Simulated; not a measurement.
# P2Cs4Be, r2SCAN: a self-consistent calculation at fixed positions

Program: an electronic-structure code (development build), plane waves with its own PAW datasets. The cell is a known structure type with other elements put in, then strained and with its atoms displaced. It was generated, and needn't be a real material.

## Input

Lengths are in Å, energies in eV and positions fractional. Keys for the starting density, mixing and convergence are left out.

```yaml
crystal:
  lattice:
    - [6.012385, -0.027703, -0.004951]
    - [-3.030183, 5.204855, -0.003146]
    - [0.008571, -3.470398, 9.039981]
  atoms:
    - { symbol: P, position: [0.083942, 0.164301, 0.241117] }
    - { symbol: P, position: [0.924412, 0.854051, 0.768188] }
    - { symbol: Cs, position: [0.383465, 0.746987, 0.1288] }
    - { symbol: Cs, position: [0.6251, 0.263235, 0.870779] }
    - { symbol: Cs, position: [0.226309, 0.427197, 0.623062] }
    - { symbol: Cs, position: [0.796271, 0.590237, 0.379911] }
    - { symbol: Be, position: [0.999652, 0.99414, 0.997463] }
kpoints:
  mp_grid: { grid: [4, 4, 2], shift: [0.0, 0.5, 0.0] }
magnetization:
  spin_polarized: false
scf:
  occupations: { method: fermi_dirac }
  lower_state_search: "off"
hamiltonian:
  pseudopotentials: { kind: paw }
  xc: r2scan
basis:
  ecutwfc: 500
```

## Result

- Free energy: -24358.5655 eV per cell, -3479.7951 eV per atom (its zero depends on the PAW datasets)
- Energy extrapolated to zero smearing: -24358.5654 eV per cell
- Valence electrons: 48
- k-points at the start of the run: 16
- Spin: not polarised

Electrons near each atom are the smooth valence density's integral over a sphere (radii in Å: P 1.39, Cs 1.40, Be 1.31). The spheres may overlap, only waves up to 11 Å⁻¹ are summed, and the values aren't ionic charges.

| Atom | Electrons |
|---|---|
| P 1 | 4.35 |
| P 2 | 4.42 |
| Cs 3 | 6.69 |
| Cs 4 | 6.70 |
| Cs 5 | 6.69 |
| Cs 6 | 6.69 |
| Be 7 | 1.81 |

Long-wave Fourier components of the smooth valence density, as its integral over the cell times exp(-iG·r), in electrons:

| h k l | d, Å | Re | Im |
|---|---|---|---|
| 0 0 1 | 9.036 | 2.09 | 0.10 |
| 1 -1 0 | 5.130 | 4.01 | 0.08 |
| 0 1 -1 | 5.100 | 2.62 | -0.02 |
| 1 0 0 | 5.088 | 2.19 | -0.13 |
| 1 -1 1 | 4.874 | -3.58 | 0.26 |
| 1 0 -1 | 4.844 | -4.10 | 0.56 |
| 0 1 0 | 4.844 | -5.05 | 0.36 |
| 0 0 2 | 4.518 | -6.11 | 0.46 |
| 1 -1 -1 | 4.138 | -6.78 | -0.26 |
| 0 1 -2 | 4.125 | -6.97 | 0.16 |
| 1 0 1 | 4.112 | -6.31 | 0.01 |
| 1 -1 2 | 3.761 | 11.6 | -0.10 |
| 1 0 -2 | 3.751 | 11.2 | -0.80 |
| 0 1 1 | 3.745 | 10.8 | -0.30 |

This state isn't known to be the ground state.
